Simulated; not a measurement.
# C2HgH2S2, r2SCAN: a self-consistent calculation at fixed positions

Program: an electronic-structure code (development build), plane waves with its own PAW datasets. The cell is a known structure type with other elements put in, at an estimated volume. It was generated, and needn't be a real material.

## Input

Lengths are in Å, energies in eV and positions fractional. Keys for the starting density, mixing and convergence are left out.

```yaml
crystal:
  lattice:
    - [0.0, 3.968404, 0.0]
    - [5.339967, -1.984202, 0.0]
    - [0.581388, 0.0, -6.291029]
  atoms:
    - { symbol: C, position: [0.2597, 0.5194, 0.7739] }
    - { symbol: C, position: [0.7403, 0.4806, 0.2261] }
    - { symbol: Hg, position: [0.0, 0.0, 0.0] }
    - { symbol: H, position: [0.358, 0.716, 0.8362] }
    - { symbol: H, position: [0.642, 0.284, 0.1638] }
    - { symbol: S, position: [0.1269, 0.2538, 0.6778] }
    - { symbol: S, position: [0.8731, 0.7462, 0.3222] }
kpoints:
  mp_grid: { grid: [5, 4, 3], shift: [0.0, 0.0, 0.0] }
magnetization:
  spin_polarized: false
scf:
  occupations: { method: fermi_dirac }
  lower_state_search: "off"
hamiltonian:
  pseudopotentials: { kind: paw }
  xc: r2scan
basis:
  ecutwfc: 500
```

## Result

- Free energy: -16167.0965 eV per cell, -2309.5852 eV per atom (its zero depends on the PAW datasets)
- Energy extrapolated to zero smearing: -16167.0538 eV per cell
- Valence electrons: 42
- k-points at the start of the run: 31
- Spin: not polarised

Electrons near each atom are the smooth valence density's integral over a sphere (radii in Å: C 1.06, Hg 1.40, H 0.66, S 1.32). The spheres may overlap, only waves up to 11 Å⁻¹ are summed, and the values aren't ionic charges.

| Atom | Electrons |
|---|---|
| C 1 | 3.96 |
| C 2 | 3.96 |
| Hg 3 | 18.76 |
| H 4 | 0.74 |
| H 5 | 0.74 |
| S 6 | 5.75 |
| S 7 | 5.75 |

Long-wave Fourier components of the smooth valence density, as its integral over the cell times exp(-iG·r), in electrons:

| h k l | d, Å | Re | Im |
|---|---|---|---|
| 0 0 1 | 6.291 | 15.3 | 0.00 |
| 0 1 0 | 5.317 | 9.55 | 0.00 |
| 0 1 1 | 4.259 | 19.6 | 0.00 |
| 0 1 -1 | 3.888 | 9.37 | 0.00 |
| 1 0 0 | 3.718 | 18.0 | 0.00 |
| 1 -1 0 | 3.718 | 18.0 | 0.00 |
| 1 0 1 | 3.247 | 20.6 | 0.00 |
| 1 -1 -1 | 3.247 | 20.6 | 0.00 |
| 1 0 -1 | 3.157 | 1.92 | 0.00 |
| 1 -1 1 | 3.157 | 1.92 | 0.00 |
| 0 0 2 | 3.146 | 4.56 | 0.00 |
| 0 1 2 | 2.824 | 11.5 | 0.00 |
| 0 2 0 | 2.659 | 10.1 | 0.00 |
| 1 1 0 | 2.644 | 9.93 | 0.00 |

This state isn't known to be the ground state.
